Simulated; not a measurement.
# W2Se4, a composed functional: a self-consistent calculation at fixed positions

Program: an electronic-structure code (development build), plane waves with its own PAW datasets. The cell matches entry 9009146 of the Crystallography Open Database, at 1.023 times its volume per atom.

## Input

Lengths are in Å, energies in eV and positions fractional. Keys for the starting density, mixing and convergence are left out.

```yaml
crystal:
  lattice:
    - [3.31513249, 0.0, 0.0]
    - [-1.65756625, 2.87098535, 0.0]
    - [0.0, 0.0, 13.06907854]
  atoms:
    - { symbol: W, position: [0.33333, 0.66667, 0.25] }
    - { symbol: W, position: [0.66666, 0.33333, 0.75] }
    - { symbol: Se, position: [0.33333, 0.66667, 0.621] }
    - { symbol: Se, position: [0.66666, 0.33333, 0.121] }
    - { symbol: Se, position: [0.33333, 0.66667, 0.879] }
    - { symbol: Se, position: [0.66667, 0.33334, 0.379] }
kpoints:
  mp_grid: { grid: [6, 6, 2], shift: [0.0, 0.0, 0.0] }
magnetization:
  spin_polarized: false
scf:
  occupations: { method: fermi_dirac }
  lower_state_search: "off"
hamiltonian:
  pseudopotentials: { kind: paw }
  xc: { exchange: { rpw86: 0.63, b88: 0.37 }, correlation: pbe }
basis:
  ecutwfc: 420
```

## Result

- Free energy: -42869.7262 eV per cell, -7144.9544 eV per atom (its zero depends on the PAW datasets)
- Energy extrapolated to zero smearing: -42869.7257 eV per cell
- Valence electrons: 92
- k-points at the start of the run: 14
- Spin: not polarised

Electrons near each atom are the smooth valence density's integral over a sphere (radii in Å: W 1.40, Se 1.40). The spheres may overlap, only waves up to 11 Å⁻¹ are summed, and the values aren't ionic charges.

| Atom | Electrons |
|---|---|
| W 1 | 12.53 |
| W 2 | 12.53 |
| Se 3 | 15.22 |
| Se 4 | 15.22 |
| Se 5 | 15.22 |
| Se 6 | 15.22 |

Long-wave Fourier components of the smooth valence density, as its integral over the cell times exp(-iG·r), in electrons:

| h k l | d, Å | Re | Im |
|---|---|---|---|
| 0 0 2 | 6.535 | -21.0 | 0.00 |
| 0 0 4 | 3.267 | -29.6 | 0.00 |
| 1 0 0 | 2.871 | -28.1 | 0.00 |
| 0 1 0 | 2.871 | -28.1 | 0.00 |
| 1 -1 0 | 2.871 | -28.1 | 0.00 |
| 0 1 1 | 2.804 | -13.2 | 0.00 |
| 0 1 -1 | 2.804 | 13.2 | 0.00 |
| 1 0 1 | 2.804 | 13.2 | 0.00 |
| 1 0 -1 | 2.804 | -13.2 | 0.00 |
| 1 -1 1 | 2.804 | -13.2 | 0.00 |
| 1 -1 -1 | 2.804 | 13.2 | 0.00 |
| 0 1 2 | 2.628 | 5.11 | 0.00 |
| 0 1 -2 | 2.628 | 5.11 | 0.00 |
| 1 0 2 | 2.628 | 5.11 | 0.00 |

This state isn't known to be the ground state.
